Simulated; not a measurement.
# Li8Br8, r2SCAN: a self-consistent calculation at fixed positions

Program: an electronic-structure code (development build), plane waves with its own PAW datasets. The cell is a known structure type with other elements put in, then strained and with its atoms displaced. It was generated, and needn't be a real material.

## Input

Lengths are in Å, energies in eV and positions fractional. Keys for the starting density, mixing and convergence are left out.

```yaml
crystal:
  lattice:
    - [7.326371, 0.209514, 0.111917]
    - [0.186297, 6.479768, -0.069101]
    - [0.124499, -0.087001, 7.851313]
  atoms:
    - { symbol: Li, position: [0.400611, 0.330526, 0.632559] }
    - { symbol: Li, position: [0.393108, 0.156189, 0.145417] }
    - { symbol: Li, position: [0.917338, 0.156667, 0.362724] }
    - { symbol: Li, position: [0.085785, 0.662732, 0.150309] }
    - { symbol: Li, position: [0.615448, 0.850331, 0.882511] }
    - { symbol: Li, position: [0.092454, 0.811885, 0.618267] }
    - { symbol: Li, position: [0.892682, 0.342043, 0.867777] }
    - { symbol: Li, position: [0.572624, 0.657745, 0.37209] }
    - { symbol: Br, position: [0.587585, 0.288102, 0.377583] }
    - { symbol: Br, position: [0.600546, 0.224181, 0.868548] }
    - { symbol: Br, position: [0.081791, 0.201182, 0.624929] }
    - { symbol: Br, position: [0.914312, 0.714922, 0.862812] }
    - { symbol: Br, position: [0.411166, 0.792529, 0.126149] }
    - { symbol: Br, position: [0.927669, 0.780394, 0.391042] }
    - { symbol: Br, position: [0.077979, 0.268024, 0.133627] }
    - { symbol: Br, position: [0.400377, 0.727788, 0.63757] }
kpoints:
  mp_grid: { grid: [3, 3, 3], shift: [0.0, 0.5, 0.5] }
magnetization:
  spin_polarized: false
scf:
  occupations: { method: fermi_dirac }
  lower_state_search: "off"
hamiltonian:
  pseudopotentials: { kind: paw }
  xc: r2scan
basis:
  ecutwfc: 500
```

## Result

- Free energy: -24010.6879 eV per cell, -1500.6680 eV per atom (its zero depends on the PAW datasets)
- Energy extrapolated to zero smearing: -24010.6879 eV per cell
- Valence electrons: 80
- k-points at the start of the run: 14
- Spin: not polarised

Electrons near each atom are the smooth valence density's integral over a sphere (radii in Å: Li 1.40, Br 1.40). The spheres may overlap, only waves up to 11 Å⁻¹ are summed, and the values aren't ionic charges.

| Atom | Electrons |
|---|---|
| Li 1 | 2.80 |
| Li 2 | 2.87 |
| Li 3 | 3.01 |
| Li 4 | 2.82 |
| Li 5 | 2.93 |
| Li 6 | 3.24 |
| Li 7 | 2.95 |
| Li 8 | 2.82 |
| Br 9 | 6.20 |
| Br 10 | 6.20 |
| Br 11 | 6.19 |
| Br 12 | 6.21 |
| Br 13 | 6.20 |
| Br 14 | 6.24 |
| Br 15 | 6.21 |
| Br 16 | 6.20 |

Long-wave Fourier components of the smooth valence density, as the integral over the cell of the density times exp(-iG·r), in electrons:

| h k l | d, Å | Re | Im |
|---|---|---|---|
| 0 0 1 | 7.847 | -1.36 | 0.50 |
| 1 0 0 | 7.314 | 1.47 | -0.20 |
| 0 1 0 | 6.471 | 1.20 | 0.14 |
| 1 0 1 | 5.438 | -2.37 | 1.37 |
| 1 0 -1 | 5.267 | 0.41 | 1.25 |
| 0 1 -1 | 5.050 | 1.13 | -0.17 |
| 1 1 0 | 4.992 | 1.98 | -0.56 |
| 0 1 1 | 4.937 | -0.56 | -0.86 |
| 1 -1 0 | 4.713 | -1.09 | -1.28 |
| 1 1 1 | 4.220 | -10.8 | -1.31 |
| 1 1 -1 | 4.204 | -8.25 | -1.56 |
| 1 -1 1 | 4.109 | -8.57 | 0.81 |
| 1 -1 -1 | 3.975 | -9.30 | 1.67 |
| 0 0 2 | 3.924 | -2.76 | 0.09 |

This state isn't known to be the ground state.
